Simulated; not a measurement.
# Cu2Ga2Mg2, HSE06: a self-consistent calculation at fixed positions

Program: an electronic-structure code (development build), plane waves with its own PAW datasets. The cell is a known structure type with other elements put in, then strained and with its atoms displaced. It was generated, and needn't be a real material.

## Input

Lengths are in Å, energies in eV and positions fractional. Keys for the starting density, mixing and convergence are left out.

```yaml
crystal:
  lattice:
    - [3.933607, -0.014854, -0.007535]
    - [-0.014854, 3.919956, -0.00622]
    - [-0.011866, -0.009796, 6.169114]
  atoms:
    - { symbol: Cu, position: [0.987517, 0.000651, 0.001233] }
    - { symbol: Cu, position: [0.5073, 0.496927, 0.007842] }
    - { symbol: Ga, position: [0.495648, 0.000536, 0.670235] }
    - { symbol: Ga, position: [0.001525, 0.518112, 0.335936] }
    - { symbol: Mg, position: [0.515305, 0.00622, 0.243792] }
    - { symbol: Mg, position: [0.993264, 0.492748, 0.748065] }
kpoints:
  mp_grid: { grid: [3, 3, 2], shift: [0, 0, 0] }
magnetization:
  spin_polarized: false
scf:
  occupations: { method: fermi_dirac }
hamiltonian:
  pseudopotentials: { kind: paw }
  xc: hse06
basis:
  ecutwfc: 420
```

## Result

The hybrid ran on the mesh above. Its free energy and density were then corrected to a 5×5×3 mesh, by adding the change that a PBE run showed between the two meshes.

- Free energy: -24662.8109 eV per cell, -4110.4685 eV per atom (its zero depends on the PAW datasets)
- Valence electrons: 84
- k-points at the start of the run: 10
- Spin: not polarised

Electrons near each atom are the smooth valence density's integral over a sphere (radii in Å: Cu 1.40, Ga 1.40, Mg 1.40). The spheres may overlap, only waves up to 11 Å⁻¹ are summed, and the values aren't ionic charges.

| Atom | Electrons |
|---|---|
| Cu 1 | 18.67 |
| Cu 2 | 18.67 |
| Ga 3 | 11.91 |
| Ga 4 | 11.92 |
| Mg 5 | 9.31 |
| Mg 6 | 9.29 |

Long-wave Fourier components of the smooth valence density, as its integral over the cell times exp(-iG·r), in electrons:

| h k l | d, Å | Re | Im |
|---|---|---|---|
| 0 0 1 | 6.169 | 24.0 | -0.78 |
| 1 0 0 | 3.933 | 0.00 | 2.74 |
| 0 1 0 | 3.920 | 0.07 | 0.08 |
| 1 0 -1 | 3.322 | -1.32 | 3.26 |
| 0 1 -1 | 3.313 | -0.30 | -3.25 |
| 1 0 1 | 3.311 | -0.12 | 0.96 |
| 0 1 1 | 3.304 | 1.69 | 1.43 |
| 0 0 2 | 3.084 | 5.94 | -2.08 |
| 1 -1 0 | 2.787 | -2.87 | -0.51 |
| 1 1 0 | 2.766 | -2.71 | 1.85 |
| 1 -1 -1 | 2.540 | 34.9 | 1.79 |
| 1 -1 1 | 2.539 | 34.5 | -0.17 |
| 1 1 -1 | 2.529 | 32.1 | 1.28 |
| 1 1 1 | 2.519 | 37.0 | -0.75 |

This state isn't known to be the ground state.
